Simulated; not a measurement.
# Ru2F8Li6, r2SCAN: a self-consistent calculation at fixed positions

Program: an electronic-structure code (development build), plane waves with its own PAW datasets. The cell is disordered. It was generated, and needn't be a real material.

## Input

Lengths are in Å, energies in eV and positions fractional. Keys for the starting density, mixing and convergence are left out.

```yaml
crystal:
  lattice:
    - [6.520293, 0.168891, -0.500548]
    - [0.429018, 5.17462, 0.106626]
    - [-0.45778, 1.623246, 5.352961]
  atoms:
    - { symbol: Ru, position: [0.552788, 0.776244, 0.981519] }
    - { symbol: Ru, position: [0.21841, 0.354093, 0.225666] }
    - { symbol: F, position: [0.467035, 0.978876, 0.376477] }
    - { symbol: F, position: [0.481653, 0.182649, 0.689007] }
    - { symbol: F, position: [0.876485, 0.859616, 0.929923] }
    - { symbol: F, position: [0.523338, 0.463869, 0.359458] }
    - { symbol: F, position: [0.791644, 0.457616, 0.257051] }
    - { symbol: F, position: [0.819204, 0.675388, 0.44286] }
    - { symbol: F, position: [0.541573, 0.285997, 0.956784] }
    - { symbol: F, position: [0.955435, 0.664814, 0.218574] }
    - { symbol: Li, position: [0.868764, 0.500345, 0.841692] }
    - { symbol: Li, position: [0.828416, 0.065401, 0.189127] }
    - { symbol: Li, position: [0.34072, 0.578466, 0.639323] }
    - { symbol: Li, position: [0.17754, 0.029592, 0.68516] }
    - { symbol: Li, position: [0.777459, 0.171458, 0.594802] }
    - { symbol: Li, position: [0.207739, 0.875952, 0.170276] }
kpoints:
  mp_grid: { grid: [3, 4, 4], shift: [0.0, 0.5, 0.5] }
magnetization:
  spin_polarized: false
scf:
  occupations: { method: fermi_dirac }
  lower_state_search: "off"
hamiltonian:
  pseudopotentials: { kind: paw }
  xc: r2scan
basis:
  ecutwfc: 500
```

## Result

- Free energy: -19475.0236 eV per cell, -1217.1890 eV per atom (its zero depends on the PAW datasets)
- Energy extrapolated to zero smearing: -19474.8266 eV per cell
- Valence electrons: 106
- k-points at the start of the run: 24
- Spin: not polarised

Electrons near each atom are the smooth valence density's integral over a sphere (radii in Å: Ru 1.40, F 0.96, Li 1.40). The spheres may overlap, only waves up to 11 Å⁻¹ are summed, and the values aren't ionic charges.

| Atom | Electrons |
|---|---|
| Ru 1 | 14.69 |
| Ru 2 | 14.75 |
| F 3 | 6.67 |
| F 4 | 6.76 |
| F 5 | 6.80 |
| F 6 | 6.71 |
| F 7 | 6.84 |
| F 8 | 6.78 |
| F 9 | 6.71 |
| F 10 | 6.88 |
| Li 11 | 2.78 |
| Li 12 | 3.02 |
| Li 13 | 2.73 |
| Li 14 | 2.62 |
| Li 15 | 2.95 |
| Li 16 | 2.99 |

Long-wave Fourier components of the smooth valence density, as its integral over the cell times exp(-iG·r), in electrons:

| h k l | d, Å | Re | Im |
|---|---|---|---|
| 1 0 0 | 6.388 | -17.5 | 9.92 |
| 0 0 1 | 5.256 | 9.97 | -22.8 |
| 0 1 0 | 4.889 | -9.91 | 3.56 |
| 1 0 -1 | 4.496 | 1.90 | 12.4 |
| 0 1 1 | 4.345 | 3.50 | 26.4 |
| 1 1 0 | 4.221 | -21.3 | 6.16 |
| 1 0 1 | 3.728 | -4.94 | -4.98 |
| 1 -1 -1 | 3.616 | 4.55 | 13.8 |
| 1 -1 0 | 3.614 | 9.39 | -10.4 |
| 1 1 1 | 3.569 | -4.06 | 11.8 |
| 2 0 0 | 3.194 | 9.29 | 7.91 |
| 0 1 -1 | 3.115 | 2.53 | -8.25 |
| 1 1 -1 | 3.070 | 3.72 | -8.88 |
| 2 0 -1 | 2.991 | 7.31 | -18.0 |

This state isn't known to be the ground state.
